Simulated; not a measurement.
# I2O4Sr2Bi2, PBE: a self-consistent calculation at fixed positions

Program: an electronic-structure code (development build), plane waves with its own PAW datasets. The cell is disordered. It was generated, and needn't be a real material.

## Input

Lengths are in Å, energies in eV and positions fractional. Keys for the starting density, mixing and convergence are left out.

```yaml
crystal:
  lattice:
    - [6.362443, -0.11316, -0.086535]
    - [1.458343, 6.426265, 1.168917]
    - [1.197313, 1.334324, 6.022027]
  atoms:
    - { symbol: I, position: [0.842584, 0.244404, 0.332109] }
    - { symbol: I, position: [0.997209, 0.718387, 0.16019] }
    - { symbol: O, position: [0.313532, 0.249421, 0.457168] }
    - { symbol: O, position: [0.393648, 0.398683, 0.110418] }
    - { symbol: O, position: [0.554427, 0.007331, 0.444565] }
    - { symbol: O, position: [0.392553, 0.654214, 0.200979] }
    - { symbol: Sr, position: [0.181299, 0.786949, 0.590389] }
    - { symbol: Sr, position: [0.72243, 0.473365, 0.724633] }
    - { symbol: Bi, position: [0.183929, 0.179897, 0.958726] }
    - { symbol: Bi, position: [0.622023, 0.925077, 0.864277] }
kpoints:
  mp_grid: { grid: [3, 3, 3], shift: [0.5, 0.5, 0.5] }
magnetization:
  spin_polarized: false
scf:
  occupations: { method: fermi_dirac }
  lower_state_search: "off"
hamiltonian:
  pseudopotentials: { kind: paw }
  xc: pbe
basis:
  ecutwfc: 420
```

## Result

- Free energy: -49167.5139 eV per cell, -4916.7514 eV per atom (its zero depends on the PAW datasets)
- Energy extrapolated to zero smearing: -49167.3800 eV per cell
- Valence electrons: 108
- k-points at the start of the run: 14
- Spin: not polarised

Electrons near each atom are the smooth valence density's integral over a sphere (radii in Å: I 1.40, O 0.95, Sr 1.40, Bi 1.40). The spheres may overlap, only waves up to 11 Å⁻¹ are summed, and the values aren't ionic charges.

| Atom | Electrons |
|---|---|
| I 1 | 15.07 |
| I 2 | 15.08 |
| O 3 | 5.23 |
| O 4 | 5.29 |
| O 5 | 5.35 |
| O 6 | 5.35 |
| Sr 7 | 7.97 |
| Sr 8 | 8.00 |
| Bi 9 | 12.76 |
| Bi 10 | 12.73 |

Long-wave Fourier components of the smooth valence density, as its integral over the cell times exp(-iG·r), in electrons:

| h k l | d, Å | Re | Im |
|---|---|---|---|
| 1 0 0 | 6.205 | 4.38 | 0.06 |
| 0 1 0 | 6.035 | 6.10 | -4.29 |
| 0 0 1 | 5.692 | 8.19 | -13.3 |
| 0 1 1 | 5.308 | -3.52 | 15.0 |
| 1 1 0 | 4.668 | -3.89 | 3.55 |
| 1 1 1 | 4.559 | -1.67 | -10.3 |
| 1 0 1 | 4.427 | 0.08 | -19.1 |
| 1 -1 0 | 4.049 | -5.71 | -0.71 |
| 1 0 -1 | 3.995 | 4.90 | 5.77 |
| 1 -1 -1 | 3.655 | 16.5 | -3.51 |
| 0 1 -1 | 3.510 | 1.75 | -1.56 |
| 0 2 1 | 3.243 | -10.2 | 19.2 |
| 1 2 1 | 3.160 | -27.0 | -5.51 |
| 2 0 0 | 3.102 | -4.06 | -0.53 |

This state isn't known to be the ground state.
